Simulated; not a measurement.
# K2H2I2As2CaZn2, a composed functional: a self-consistent calculation at fixed positions

Program: an electronic-structure code (development build), plane waves with its own PAW datasets. The cell is a stack of two films. It was generated, and needn't be a real material.

## Input

Lengths are in Å, energies in eV and positions fractional. Keys for the starting density, mixing and convergence are left out.

```yaml
crystal:
  lattice:
    - [7.229295, 0.100787, -0.009617]
    - [-0.060904, -4.461803, -0.025928]
    - [-0.012428, 0.055445, 9.148503]
  atoms:
    - { symbol: K, position: [0.472842, 0.511023, 0.433893] }
    - { symbol: K, position: [0.107102, 0.002464, 0.141643] }
    - { symbol: H, position: [0.280222, 0.987087, 0.403032] }
    - { symbol: H, position: [0.257705, 0.461616, 0.136364] }
    - { symbol: I, position: [0.979958, 0.516099, 0.394666] }
    - { symbol: I, position: [0.631806, 0.005182, 0.146801] }
    - { symbol: As, position: [0.735889, 0.576071, 0.661068] }
    - { symbol: As, position: [0.20298, 0.055612, 0.783331] }
    - { symbol: Ca, position: [0.497805, 0.59894, 0.895672] }
    - { symbol: Zn, position: [0.10163, 0.577663, 0.65969] }
    - { symbol: Zn, position: [0.835445, 0.038835, 0.785918] }
kpoints:
  mp_grid: { grid: [3, 4, 2], shift: [0.5, 0.5, 0.5] }
magnetization:
  spin_polarized: false
scf:
  occupations: { method: fermi_dirac, width: 0.0944 }
  lower_state_search: "off"
hamiltonian:
  pseudopotentials: { kind: paw }
  xc:
    exchange: { pbe: { weight: 1.0, kappa: 0.906, mu: 0.2666 } }
    correlation: pbe
basis:
  ecutwfc: 420
```

## Result

- Free energy: -36524.0447 eV per cell, -3320.3677 eV per atom (its zero depends on the PAW datasets)
- Energy extrapolated to zero smearing: -36523.9436 eV per cell
- Valence electrons: 118
- k-points at the start of the run: 12
- Spin: not polarised

Electrons near each atom are the smooth valence density's integral over a sphere (radii in Å: K 1.40, H 0.66, I 1.40, As 1.40, Ca 1.40, Zn 1.40). The spheres may overlap, only waves up to 11 Å⁻¹ are summed, and the values aren't ionic charges.

| Atom | Electrons |
|---|---|
| K 1 | 7.88 |
| K 2 | 7.89 |
| H 3 | 0.56 |
| H 4 | 0.58 |
| I 5 | 15.11 |
| I 6 | 15.13 |
| As 7 | 14.07 |
| As 8 | 13.98 |
| Ca 9 | 8.39 |
| Zn 10 | 11.20 |
| Zn 11 | 11.10 |

Long-wave Fourier components of the smooth valence density, as its integral over the cell times exp(-iG·r), in electrons:

| h k l | d, Å | Re | Im |
|---|---|---|---|
| 0 0 1 | 9.148 | -6.41 | 18.8 |
| 1 0 0 | 7.227 | 11.7 | 8.22 |
| 1 0 -1 | 5.679 | -17.1 | -8.83 |
| 1 0 1 | 5.663 | -13.2 | 7.11 |
| 0 0 2 | 4.574 | -25.3 | -5.41 |
| 0 1 0 | 4.460 | -4.05 | 9.03 |
| 0 1 -1 | 4.028 | 39.9 | -1.35 |
| 0 1 1 | 3.990 | 31.4 | -9.35 |
| 1 0 -2 | 3.870 | -22.3 | -3.72 |
| 1 0 2 | 3.860 | -1.31 | -0.48 |
| 1 -1 0 | 3.843 | 2.48 | -0.98 |
| 1 1 0 | 3.750 | -6.45 | -5.21 |
| 2 0 0 | 3.614 | -0.35 | -20.9 |
| 1 -1 1 | 3.554 | 17.4 | 29.3 |

This state isn't known to be the ground state.
